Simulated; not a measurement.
# Yb2Cl2O4H4, r2SCAN: a self-consistent calculation at fixed positions

Program: an electronic-structure code (development build), plane waves with its own PAW datasets. The cell is strained, with displaced atoms. It was generated, and needn't be a real material.

## Input

Lengths are in Å, energies in eV and positions fractional. Keys for the starting density, mixing and convergence are left out.

```yaml
crystal:
  lattice:
    - [6.320204, 0.036987, -0.023482]
    - [0.021126, 3.59802, 0.028478]
    - [-1.801622, 0.040533, 6.502321]
  atoms:
    - { symbol: Yb, position: [0.280346, 0.238365, 0.099588] }
    - { symbol: Yb, position: [0.724361, 0.753362, 0.88832] }
    - { symbol: Cl, position: [0.231663, 0.752315, 0.440748] }
    - { symbol: Cl, position: [0.772255, 0.25444, 0.568206] }
    - { symbol: O, position: [0.107177, 0.77385, 0.896387] }
    - { symbol: O, position: [0.895407, 0.244177, 0.097342] }
    - { symbol: H, position: [0.14371, 0.752104, 0.761589] }
    - { symbol: H, position: [0.885841, 0.24883, 0.232663] }
    - { symbol: O, position: [0.550278, 0.748696, 0.173123] }
    - { symbol: O, position: [0.449285, 0.247067, 0.847794] }
    - { symbol: H, position: [0.645742, 0.747708, 0.303525] }
    - { symbol: H, position: [0.367366, 0.251269, 0.71105] }
kpoints:
  mp_grid: { grid: [3, 5, 3], shift: [0.5, 0.0, 0.5] }
magnetization:
  spin_polarized: false
scf:
  occupations: { method: fermi_dirac }
  lower_state_search: standard
hamiltonian:
  pseudopotentials: { kind: paw }
  xc: r2scan
basis:
  ecutwfc: 500
```

## Result

- Free energy: -32130.0881 eV per cell, -2677.5073 eV per atom (its zero depends on the PAW datasets)
- Energy extrapolated to zero smearing: -32129.8029 eV per cell
- Valence electrons: 90
- k-points at the start of the run: 23
- Spin: not polarised

Electrons near each atom are the smooth valence density's integral over a sphere (radii in Å: Yb 1.40, Cl 1.28, O 0.95, H 0.66). The spheres may overlap, only waves up to 11 Å⁻¹ are summed, and the values aren't ionic charges.

| Atom | Electrons |
|---|---|
| Yb 1 | 21.89 |
| Yb 2 | 21.82 |
| Cl 3 | 6.20 |
| Cl 4 | 6.22 |
| O 5 | 5.86 |
| O 6 | 5.92 |
| H 7 | 0.96 |
| H 8 | 1.14 |
| O 9 | 5.91 |
| O 10 | 5.93 |
| H 11 | 1.18 |
| H 12 | 1.16 |

Long-wave Fourier components of the smooth valence density, as its integral over the cell times exp(-iG·r), in electrons:

| h k l | d, Å | Re | Im |
|---|---|---|---|
| 0 0 1 | 6.495 | 37.5 | 1.40 |
| 1 0 0 | 6.084 | -7.69 | -0.05 |
| 1 0 -1 | 5.197 | 14.9 | -1.51 |
| 1 0 1 | 3.940 | -22.4 | -0.32 |
| 0 1 0 | 3.598 | 2.62 | -0.03 |
| 1 0 -2 | 3.254 | 24.3 | -2.52 |
| 0 0 2 | 3.248 | 10.3 | 1.03 |
| 0 1 1 | 3.168 | -13.1 | -1.71 |
| 0 1 -1 | 3.126 | 17.1 | -1.48 |
| 1 1 0 | 3.118 | -22.3 | -1.14 |
| 2 0 -1 | 3.095 | -19.2 | 3.07 |
| 1 -1 0 | 3.076 | 22.9 | -1.62 |
| 2 0 0 | 3.042 | -28.4 | 1.08 |
| 1 1 -1 | 2.959 | -18.2 | 0.41 |

This state isn't known to be the ground state.
